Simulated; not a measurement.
# Hf4Ni4Ge4, r2SCAN: a self-consistent calculation at fixed positions

Program: an electronic-structure code (development build), plane waves with its own PAW datasets. The cell is a known structure type with other elements put in, at an estimated volume. It was generated, and needn't be a real material.

## Input

Lengths are in Å, energies in eV and positions fractional. Keys for the starting density, mixing and convergence are left out.

```yaml
crystal:
  lattice:
    - [5.347731, 0.0, 0.0]
    - [0.0, 3.897901, 0.0]
    - [0.0, 0.0, 10.645411]
  atoms:
    - { symbol: Hf, position: [0.1194, 0.25, 0.35634] }
    - { symbol: Hf, position: [0.3806, 0.75, 0.85634] }
    - { symbol: Hf, position: [0.6194, 0.25, 0.14366] }
    - { symbol: Hf, position: [0.8806, 0.75, 0.64366] }
    - { symbol: Ni, position: [0.1006, 0.25, 0.04415] }
    - { symbol: Ni, position: [0.3994, 0.75, 0.54415] }
    - { symbol: Ni, position: [0.6006, 0.25, 0.45585] }
    - { symbol: Ni, position: [0.8994, 0.75, 0.95585] }
    - { symbol: Ge, position: [0.3646, 0.25, 0.62877] }
    - { symbol: Ge, position: [0.1354, 0.75, 0.12877] }
    - { symbol: Ge, position: [0.8646, 0.25, 0.87123] }
    - { symbol: Ge, position: [0.6354, 0.75, 0.37123] }
kpoints:
  mp_grid: { grid: [4, 5, 2], shift: [0.5, 0.0, 0.5] }
magnetization:
  spin_polarized: false
scf:
  occupations: { method: fermi_dirac }
  lower_state_search: "off"
hamiltonian:
  pseudopotentials: { kind: paw }
  xc: r2scan
basis:
  ecutwfc: 500
```

## Result

- Free energy: -103526.2117 eV per cell, -8627.1843 eV per atom (its zero depends on the PAW datasets)
- Energy extrapolated to zero smearing: -103526.0594 eV per cell
- Valence electrons: 232
- k-points at the start of the run: 6
- Spin: not polarised

Electrons near each atom are the smooth valence density's integral over a sphere (radii in Å: Hf 1.40, Ni 1.38, Ge 1.40). The spheres may overlap, only waves up to 11 Å⁻¹ are summed, and the values aren't ionic charges.

| Atom | Electrons |
|---|---|
| Hf 1 | 23.61 |
| Hf 2 | 23.61 |
| Hf 3 | 23.61 |
| Hf 4 | 23.61 |
| Ni 5 | 18.39 |
| Ni 6 | 18.39 |
| Ni 7 | 18.39 |
| Ni 8 | 18.39 |
| Ge 9 | 13.48 |
| Ge 10 | 13.48 |
| Ge 11 | 13.48 |
| Ge 12 | 13.48 |

Long-wave Fourier components of the smooth valence density, as its integral over the cell times exp(-iG·r), in electrons:

| h k l | d, Å | Re | Im |
|---|---|---|---|
| 0 0 2 | 5.323 | 32.6 | 0.00 |
| 1 0 1 | 4.779 | 32.0 | 0.00 |
| 1 0 -1 | 4.779 | 32.0 | 0.00 |
| 1 0 2 | 3.772 | 0.82 | 0.00 |
| 1 0 -2 | 3.772 | -0.82 | 0.00 |
| 0 1 1 | 3.660 | -46.0 | 0.00 |
| 0 1 -1 | 3.660 | 46.0 | 0.00 |
| 1 1 1 | 3.021 | 18.3 | 0.00 |
| 1 1 -1 | 3.021 | 18.3 | 0.00 |
| 1 -1 1 | 3.021 | -18.3 | 0.00 |
| 1 -1 -1 | 3.021 | -18.3 | 0.00 |
| 1 0 3 | 2.957 | 55.6 | 0.00 |
| 1 0 -3 | 2.957 | 55.6 | 0.00 |
| 1 1 2 | 2.711 | 47.6 | 0.00 |

This state isn't known to be the ground state.
